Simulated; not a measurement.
# Li2N2O6Sr2Ge2Ba2, a composed functional: a self-consistent calculation at fixed positions

Program: an electronic-structure code (development build), plane waves with its own PAW datasets. The cell is a stack of two films. It was generated, and needn't be a real material.

## Input

Lengths are in Å, energies in eV and positions fractional. Keys for the starting density, mixing and convergence are left out.

```yaml
crystal:
  lattice:
    - [4.649402, 0.01361, 0.024357]
    - [-2.312913, 4.245829, 0.089851]
    - [0.080384, 0.388808, 16.079449]
  atoms:
    - { symbol: Li, position: [0.937526, 0.589856, 0.040864] }
    - { symbol: Li, position: [0.211549, 0.237241, 0.199478] }
    - { symbol: "N", position: [0.957943, 0.610121, 0.264969] }
    - { symbol: "N", position: [0.60483, 0.935231, 0.118331] }
    - { symbol: O, position: [0.434296, 0.582386, 0.277519] }
    - { symbol: O, position: [0.927221, 0.08042, 0.267836] }
    - { symbol: O, position: [0.45051, 0.10456, 0.271615] }
    - { symbol: O, position: [0.09721, 0.932056, 0.116482] }
    - { symbol: O, position: [0.599539, 0.482063, 0.11015] }
    - { symbol: O, position: [0.04425, 0.411891, 0.11698] }
    - { symbol: Sr, position: [0.678227, 0.985239, 0.894603] }
    - { symbol: Sr, position: [0.624484, 0.928718, 0.572424] }
    - { symbol: Ge, position: [0.025367, 0.642041, 0.730794] }
    - { symbol: Ge, position: [0.325238, 0.303657, 0.416999] }
    - { symbol: Ba, position: [0.979514, 0.621244, 0.408357] }
    - { symbol: Ba, position: [0.304187, 0.269009, 0.723218] }
kpoints:
  mp_grid: { grid: [5, 4, 2], shift: [0.0, 0.5, 0.5] }
magnetization:
  spin_polarized: false
scf:
  occupations: { method: cold, width: 0.0315 }
  lower_state_search: "off"
hamiltonian:
  pseudopotentials: { kind: paw }
  xc: { exchange: r2scan, correlation: pbesol }
basis:
  ecutwfc: 500
```

## Result

- Free energy: -32256.4772 eV per cell, -2016.0298 eV per atom (its zero depends on the PAW datasets)
- Energy extrapolated to zero smearing: -32256.4767 eV per cell
- Valence electrons: 120
- k-points at the start of the run: 20
- Spin: not polarised

Electrons near each atom are the smooth valence density's integral over a sphere (radii in Å: Li 1.40, N 1.02, O 0.95, Sr 1.40, Ge 1.40, Ba 1.40). The spheres may overlap, only waves up to 11 Å⁻¹ are summed, and the values aren't ionic charges.

| Atom | Electrons |
|---|---|
| Li 1 | 4.46 |
| Li 2 | 5.36 |
| N 3 | 4.16 |
| N 4 | 4.00 |
| O 5 | 5.26 |
| O 6 | 5.30 |
| O 7 | 5.24 |
| O 8 | 5.28 |
| O 9 | 5.28 |
| O 10 | 5.32 |
| Sr 11 | 7.92 |
| Sr 12 | 8.00 |
| Ge 13 | 13.10 |
| Ge 14 | 12.85 |
| Ba 15 | 7.65 |
| Ba 16 | 7.64 |

Long-wave Fourier components of the smooth valence density, as its integral over the cell times exp(-iG·r), in electrons:

| h k l | d, Å | Re | Im |
|---|---|---|---|
| 0 0 1 | 16.065 | -6.42 | -20.2 |
| 0 0 2 | 8.032 | -22.1 | -4.76 |
| 0 0 3 | 5.355 | -0.06 | -21.3 |
| 0 1 0 | 4.249 | -5.55 | -1.19 |
| 0 1 1 | 4.157 | -5.87 | 6.84 |
| 1 0 0 | 4.088 | 5.87 | -6.93 |
| 1 -1 0 | 4.069 | 3.07 | -4.08 |
| 0 1 -1 | 4.060 | 15.0 | 2.36 |
| 0 0 4 | 4.016 | -1.84 | 5.27 |
| 1 0 1 | 3.992 | 0.12 | 14.8 |
| 1 -1 -1 | 3.958 | -6.44 | 14.8 |
| 1 0 -1 | 3.932 | 9.36 | 6.23 |
| 1 -1 1 | 3.932 | -6.06 | -9.76 |
| 0 1 2 | 3.833 | 12.6 | -3.77 |

This state isn't known to be the ground state.
